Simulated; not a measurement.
# Li2PbSiS4Bi, r2SCAN with spin-orbit coupling: a self-consistent calculation at fixed positions

Program: an electronic-structure code (development build), plane waves with its own PAW datasets. The cell is a crystal's, with a point defect. It was generated, and needn't be a real material.

## Input

Lengths are in Å, energies in eV and positions fractional. Keys for the starting density, mixing and convergence are left out.

```yaml
crystal:
  lattice:
    - [-3.566007, 3.556649, 4.324822]
    - [3.498446, -3.487433, 4.210533]
    - [3.544132, 3.465558, -4.266986]
  atoms:
    - { symbol: Li, position: [0.749642, 0.249247, 0.483174] }
    - { symbol: Li, position: [0.250566, 0.751297, 0.479138] }
    - { symbol: Pb, position: [0.497828, 0.511633, 0.996677] }
    - { symbol: Si, position: [0.964147, 0.997111, 0.989324] }
    - { symbol: S, position: [0.345285, 0.351928, 0.404026] }
    - { symbol: S, position: [0.636519, 0.011185, 0.978997] }
    - { symbol: S, position: [0.968662, 0.978646, 0.617726] }
    - { symbol: S, position: [0.064293, 0.615284, 0.99612] }
    - { symbol: Bi, position: [0.001463, 0.350935, 0.349125] }
kpoints:
  mp_grid: { grid: [4, 4, 4], shift: [0.5, 0.5, 0.5] }
magnetization:
  noncollinear: true
  spin_orbit: true
scf:
  occupations: { method: gaussian, width: 0.0738 }
hamiltonian:
  pseudopotentials: { kind: paw_fr }
  xc: r2scan
basis:
  ecutwfc: 500
```

## Result

- Free energy: -28934.3232 eV per cell, -3214.9248 eV per atom (its zero depends on the PAW datasets)
- Energy extrapolated to zero smearing: -28934.3155 eV per cell
- Valence electrons: 63
- k-points at the start of the run: 32
- Spin: spinor wavefunctions, with every site's spin moment under 0.01 μB

Electrons near each atom are the smooth valence density's integral over a sphere (radii in Å: Li 1.40, Pb 1.40, Si 1.40, S 1.32, Bi 1.40). The spheres may overlap, only waves up to 11 Å⁻¹ are summed, and the values aren't ionic charges.

| Atom | Electrons |
|---|---|
| Li 1 | 2.82 |
| Li 2 | 2.78 |
| Pb 3 | 11.82 |
| Si 4 | 3.45 |
| S 5 | 5.60 |
| S 6 | 5.55 |
| S 7 | 5.19 |
| S 8 | 5.15 |
| Bi 9 | 13.56 |

Long-wave Fourier components of the smooth valence density, as its integral over the cell times exp(-iG·r), in electrons:

| h k l | d, Å | Re | Im |
|---|---|---|---|
| 1 0 -1 | 5.474 | -12.1 | 10.1 |
| 1 0 0 | 5.466 | 6.86 | -0.97 |
| 0 1 0 | 5.390 | -12.6 | -9.03 |
| 0 1 -1 | 5.379 | 5.77 | 0.94 |
| 1 -1 0 | 4.987 | 3.12 | 13.0 |
| 0 0 1 | 4.957 | 3.68 | -8.28 |
| 1 1 -1 | 4.267 | 11.4 | -0.39 |
| 1 -1 -1 | 3.521 | 0.64 | -7.48 |
| 1 -1 1 | 3.511 | 12.0 | 2.75 |
| 2 0 -1 | 3.279 | 7.19 | -3.80 |
| 1 1 0 | 3.234 | 6.53 | 1.74 |
| 1 1 -2 | 3.233 | 7.26 | 15.8 |
| 0 2 -1 | 3.206 | 8.31 | -17.5 |
| 2 -1 -1 | 2.980 | -11.1 | -11.1 |

A later search on this cell and these settings reached a lower state, so the state above isn't the ground state.
